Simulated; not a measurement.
# K2La2Ti2O7, PBE: a self-consistent calculation at fixed positions

Program: an electronic-structure code (development build), plane waves with its own PAW datasets. The cell is a crystal's, with a point defect. It was generated, and needn't be a real material.

## Input

Lengths are in Å, energies in eV and positions fractional. Keys for the starting density, mixing and convergence are left out.

```yaml
crystal:
  lattice:
    - [3.864015, 0.019524, -0.005894]
    - [0.019524, 3.847177, 0.022793]
    - [-0.020666, 0.079919, 13.691454]
  atoms:
    - { symbol: K, position: [0.248366, 0.235165, 0.595114] }
    - { symbol: K, position: [0.739251, 0.762559, 0.403184] }
    - { symbol: La, position: [0.252242, 0.255988, 0.895124] }
    - { symbol: La, position: [0.749092, 0.740706, 0.100713] }
    - { symbol: Ti, position: [0.757318, 0.740715, 0.737918], spin: 1.0 }
    - { symbol: Ti, position: [0.250363, 0.257895, 0.25228], spin: 1.0 }
    - { symbol: O, position: [0.749714, 0.258501, 0.773692] }
    - { symbol: O, position: [0.246792, 0.728837, 0.221793] }
    - { symbol: O, position: [0.765988, 0.256797, 0.230444] }
    - { symbol: O, position: [0.251262, 0.254012, 0.384797] }
    - { symbol: O, position: [0.734057, 0.781809, 0.603633] }
    - { symbol: O, position: [0.254795, 0.25093, 0.076708] }
    - { symbol: O, position: [0.742462, 0.741227, 0.932131] }
kpoints:
  mp_grid: { grid: [5, 5, 2], shift: [0.0, 0.5, 0.5] }
magnetization:
  spin_polarized: true
scf:
  occupations: { method: fermi_dirac, width: 0.1486 }
hamiltonian:
  pseudopotentials: { kind: paw }
  xc: pbe
total_charge: -1
basis:
  ecutwfc: 420
```

## Result

- Free energy: -24554.8384 eV per cell, -1888.8337 eV per atom (its zero depends on the PAW datasets)
- Energy extrapolated to zero smearing: -24554.7140 eV per cell
- Valence electrons: 107
- k-points at the start of the run: 25
- Spin: collinear, with every site's spin moment under 0.01 μB

Electrons near each atom are the smooth valence density's integral over a sphere (radii in Å: K 1.40, La 1.40, Ti 1.40, O 0.95). The spheres may overlap, only waves up to 11 Å⁻¹ are summed, and the values aren't ionic charges.

| Atom | Electrons |
|---|---|
| K 1 | 7.93 |
| K 2 | 7.91 |
| La 3 | 8.27 |
| La 4 | 8.30 |
| Ti 5 | 11.53 |
| Ti 6 | 12.22 |
| O 7 | 5.73 |
| O 8 | 5.78 |
| O 9 | 5.76 |
| O 10 | 5.68 |
| O 11 | 5.67 |
| O 12 | 5.62 |
| O 13 | 5.62 |

Long-wave Fourier components of the smooth valence density, as its integral over the cell times exp(-iG·r), in electrons:

| h k l | d, Å | Re | Im |
|---|---|---|---|
| 0 0 1 | 13.691 | 5.39 | -6.36 |
| 0 0 2 | 6.845 | -18.0 | -3.03 |
| 0 0 3 | 4.564 | 1.17 | 5.12 |
| 1 0 0 | 3.864 | -0.45 | 4.88 |
| 0 1 0 | 3.847 | -1.03 | -5.03 |
| 1 0 -1 | 3.722 | 19.3 | 0.24 |
| 1 0 1 | 3.716 | -18.6 | -0.35 |
| 0 1 1 | 3.715 | -11.9 | 0.36 |
| 0 1 -1 | 3.692 | 7.04 | -2.14 |
| 0 0 4 | 3.423 | -0.58 | 2.91 |
| 0 1 2 | 3.371 | 6.25 | 4.96 |
| 1 0 -2 | 3.369 | -1.79 | -3.05 |
| 1 0 2 | 3.360 | -1.04 | -3.59 |
| 0 1 -2 | 3.337 | -1.83 | 6.83 |

This state isn't known to be the ground state.
